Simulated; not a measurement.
# MnO2H2, PBE +U with spin-orbit coupling: a self-consistent calculation at fixed positions

Program: an electronic-structure code (development build), plane waves with its own PAW datasets. The cell is a known structure type with other elements put in, then strained and with its atoms displaced. It was generated, and needn't be a real material.

## Input

Lengths are in Å, energies in eV and positions fractional. Keys for the starting density, mixing and convergence are left out.

```yaml
crystal:
  lattice:
    - [1.468869, 2.638724, 0.042088]
    - [-1.598819, 2.713751, 0.034375]
    - [0.0117, 0.066964, 4.732046]
  atoms:
    - { symbol: Mn, position: [0.949044, 0.989564, 0.990664], spin: 4.5, spin_axis: [0.00247, 0.01415, 0.9999] }
    - { symbol: O, position: [0.332245, 0.338624, 0.236028] }
    - { symbol: O, position: [0.702631, 0.62821, 0.777815] }
    - { symbol: H, position: [0.330022, 0.304858, 0.441827] }
    - { symbol: H, position: [0.674698, 0.67181, 0.577203] }
kpoints:
  mp_grid: { grid: [7, 7, 4], shift: [0.5, 0.5, 0.5] }
magnetization:
  noncollinear: true
  spin_orbit: true
scf:
  occupations: { method: fermi_dirac }
hamiltonian:
  pseudopotentials: { kind: paw_fr }
  xc: pbe
  hubbard:
    projectors: all-electron-ortho-atomic
    sites: [{ species: Mn, l: d, u: 7.5, j: 0.51 }]
basis:
  ecutwfc: 420
```

## Result

- Free energy: -5064.3028 eV per cell, -1012.8606 eV per atom (its zero depends on the PAW datasets)
- Energy extrapolated to zero smearing: -5064.3028 eV per cell
- Valence electrons: 29
- k-points at the start of the run: 196
- Spin: spinor wavefunctions
- Total spin moment of the cell: about (0.0, 0.1, 5.0) μB

Electrons near each atom are the smooth valence density's integral over a sphere (radii in Å: Mn 1.40, O 0.95, H 0.66). The spheres may overlap, only waves up to 11 Å⁻¹ are summed, and the values aren't ionic charges. The spin moments are the program's own, under a smooth weight round each atom that overlaps its neighbours', so an atom can show some of a neighbour's spin and they needn't add up to the total.

| Atom | Electrons | Spin moment (x, y, z), μB |
|---|---|---|
| Mn 1 | 14.70 | 0.01, 0.06, 4.32 |
| O 2 | 5.92 | 0.00, 0.01, 0.45 |
| O 3 | 5.98 | 0.00, 0.01, 0.56 |
| H 4 | 1.04 | 0.00, 0.00, 0.09 |
| H 5 | 1.09 | 0.00, 0.00, 0.11 |

Eigenvalues of the Hubbard occupation matrices (spin and orbital together):

- Mn 1 3d: 0.01 0.02 0.03 0.09 0.09 0.99 0.99 1.00 1.00 1.00

Long-wave Fourier components of the smooth valence density, as its integral over the cell times exp(-iG·r), in electrons:

| h k l | d, Å | Re | Im |
|---|---|---|---|
| 0 0 1 | 4.731 | 12.6 | 0.72 |
| 0 1 0 | 2.717 | 4.18 | 0.08 |
| 1 1 0 | 2.673 | 4.35 | 3.60 |
| 1 0 0 | 2.605 | 5.37 | 3.35 |
| 0 1 1 | 2.365 | 2.32 | 0.70 |
| 0 0 2 | 2.365 | 1.92 | 1.63 |
| 1 1 1 | 2.356 | 14.7 | 3.48 |
| 0 1 -1 | 2.347 | 14.6 | 0.92 |
| 1 0 1 | 2.300 | 1.15 | 4.26 |
| 1 1 -1 | 2.299 | 1.58 | 2.54 |
| 1 0 -1 | 2.264 | 15.0 | 1.83 |
| 1 1 2 | 1.797 | 8.99 | 3.02 |
| 0 1 2 | 1.792 | 8.97 | 1.25 |
| 0 1 -2 | 1.776 | 10.2 | 0.30 |

This state isn't known to be the ground state.
